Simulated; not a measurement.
# PrRh3B2, PBE +U: a self-consistent calculation at fixed positions

Program: an electronic-structure code (development build), plane waves with its own PAW datasets. The cell is strained, with displaced atoms. It was generated, and needn't be a real material.

## Input

Lengths are in Å, energies in eV and positions fractional. Keys for the starting density, mixing and convergence are left out.

```yaml
crystal:
  lattice:
    - [2.677968, 4.634308, -0.013178]
    - [-2.703104, 4.64882, -0.011476]
    - [-0.000968, -0.008092, 3.064153]
  atoms:
    - { symbol: Pr, position: [0.98915, 0.01342, 0.96532] }
    - { symbol: Rh, position: [0.488689, 0.480062, 0.42422] }
    - { symbol: Rh, position: [0.494519, 0.990156, 0.533114] }
    - { symbol: Rh, position: [0.990293, 0.505837, 0.454481] }
    - { symbol: B, position: [0.32622, 0.35333, 0.004781] }
    - { symbol: B, position: [0.662063, 0.643024, 0.953594] }
kpoints:
  mp_grid: { grid: [4, 4, 6], shift: [0.5, 0.5, 0.5] }
magnetization:
  spin_polarized: true
scf:
  occupations: { method: fermi_dirac }
hamiltonian:
  pseudopotentials: { kind: paw }
  xc: pbe
  hubbard:
    projectors: all-electron-ortho-atomic
    sites: [{ species: Pr, l: f, u: 3.58, j: 0.68 }]
basis:
  ecutwfc: 420
```

## Result

- Free energy: -26457.8764 eV per cell, -4409.6461 eV per atom (its zero depends on the PAW datasets)
- Energy extrapolated to zero smearing: -26457.8306 eV per cell
- Valence electrons: 70
- k-points at the start of the run: 48
- Spin: collinear
- Total spin moment of the cell: about 2.1 μB

Electrons near each atom are the smooth valence density's integral over a sphere (radii in Å: Pr 1.40, Rh 1.40, B 1.15). The spheres may overlap, only waves up to 11 Å⁻¹ are summed, and the values aren't ionic charges. The spin moments are the program's own, from other spheres that don't overlap.

| Atom | Electrons | Spin moment, μB |
|---|---|---|
| Pr 1 | 10.62 | 2.02 |
| Rh 2 | 16.99 | -0.01 |
| Rh 3 | 16.66 | -0.02 |
| Rh 4 | 16.79 | -0.01 |
| B 5 | 3.39 | 0.00 |
| B 6 | 3.13 | 0.00 |

Eigenvalues of the Hubbard occupation matrices (spin up; spin down):

- Pr 1 4f: 0.01 0.01 0.01 0.04 0.05 0.97 0.99; 0.01 0.01 0.01 0.01 0.01 0.02 0.02

Long-wave Fourier components of the smooth valence density, as the integral over the cell of the density times exp(-iG·r), in electrons:

| h k l | d, Å | Re | Im |
|---|---|---|---|
| 0 1 0 | 4.666 | -7.59 | -1.15 |
| 1 0 0 | 4.644 | -7.14 | -0.09 |
| 1 1 0 | 4.641 | -6.87 | 0.82 |
| 0 0 1 | 3.064 | -22.3 | -4.22 |
| 1 -1 0 | 2.691 | -2.92 | -0.42 |
| 1 2 0 | 2.689 | -2.36 | -5.11 |
| 2 1 0 | 2.676 | -2.62 | -1.74 |
| 0 1 -1 | 2.564 | 11.7 | -9.82 |
| 1 1 -1 | 2.563 | 11.9 | 2.07 |
| 1 0 -1 | 2.562 | 12.0 | 0.05 |
| 0 1 1 | 2.559 | 10.1 | 9.26 |
| 1 0 1 | 2.554 | 11.1 | 1.06 |
| 1 1 1 | 2.551 | 14.5 | -3.20 |
| 0 2 0 | 2.333 | 27.4 | 1.91 |

This state isn't known to be the ground state. An open f shell has many self-consistent states, and a run often ends in a higher one.
